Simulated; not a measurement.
# B2, PBE: a self-consistent calculation at fixed positions

Program: an electronic-structure code (development build), plane waves with its own PAW datasets. The cell is a crystal's, with a point defect. It was generated, and needn't be a real material.

## Input

Lengths are in Å, energies in eV and positions fractional. Keys for the starting density, mixing and convergence are left out.

```yaml
crystal:
  lattice:
    - [1.730006, 2.913171, 0.003329]
    - [-1.716719, 2.905499, -0.019137]
    - [0.02418, -0.009823, 3.693537]
  atoms:
    - { symbol: B, position: [0.349558, 0.346384, 0.526525] }
    - { symbol: B, position: [0.634288, 0.690196, 0.4875] }
kpoints:
  mp_grid: { grid: [6, 6, 5], shift: [0.0, 0.0, 0.0] }
magnetization:
  spin_polarized: false
scf:
  occupations: { method: fermi_dirac }
  lower_state_search: "off"
hamiltonian:
  pseudopotentials: { kind: paw }
  xc: pbe
basis:
  ecutwfc: 420
```

## Result

- Free energy: -307.9993 eV per cell, -153.9996 eV per atom (its zero depends on the PAW datasets)
- Energy extrapolated to zero smearing: -307.9768 eV per cell
- Valence electrons: 6
- k-points at the start of the run: 92
- Spin: not polarised

Electrons near each atom are the smooth valence density's integral over a sphere (radii in Å: B 1.15). The spheres may overlap, only waves up to 11 Å⁻¹ are summed, and the values aren't ionic charges.

| Atom | Electrons |
|---|---|
| B 1 | 2.43 |
| B 2 | 2.43 |

Long-wave Fourier components of the smooth valence density, as its integral over the cell times exp(-iG·r), in electrons:

| h k l | d, Å | Re | Im |
|---|---|---|---|
| 0 0 1 | 3.693 | -3.50 | 0.15 |
| 1 0 0 | 2.971 | -1.49 | -0.08 |
| 0 1 0 | 2.959 | -1.05 | 0.12 |
| 1 1 0 | 2.909 | -0.81 | 0.05 |
| 0 1 -1 | 2.325 | 0.56 | -0.04 |
| 1 0 1 | 2.325 | 1.09 | 0.01 |
| 1 0 -1 | 2.305 | 0.85 | 0.08 |
| 0 1 1 | 2.294 | 0.77 | -0.12 |
| 1 1 -1 | 2.291 | 0.61 | -0.01 |
| 1 1 1 | 2.279 | 0.38 | -0.04 |
| 0 0 2 | 1.847 | 1.02 | -0.09 |
| 1 -1 0 | 1.723 | 0.22 | 0.04 |
| 2 1 0 | 1.694 | 0.11 | 0.00 |
| 1 2 0 | 1.687 | -0.05 | 0.01 |

This state isn't known to be the ground state.
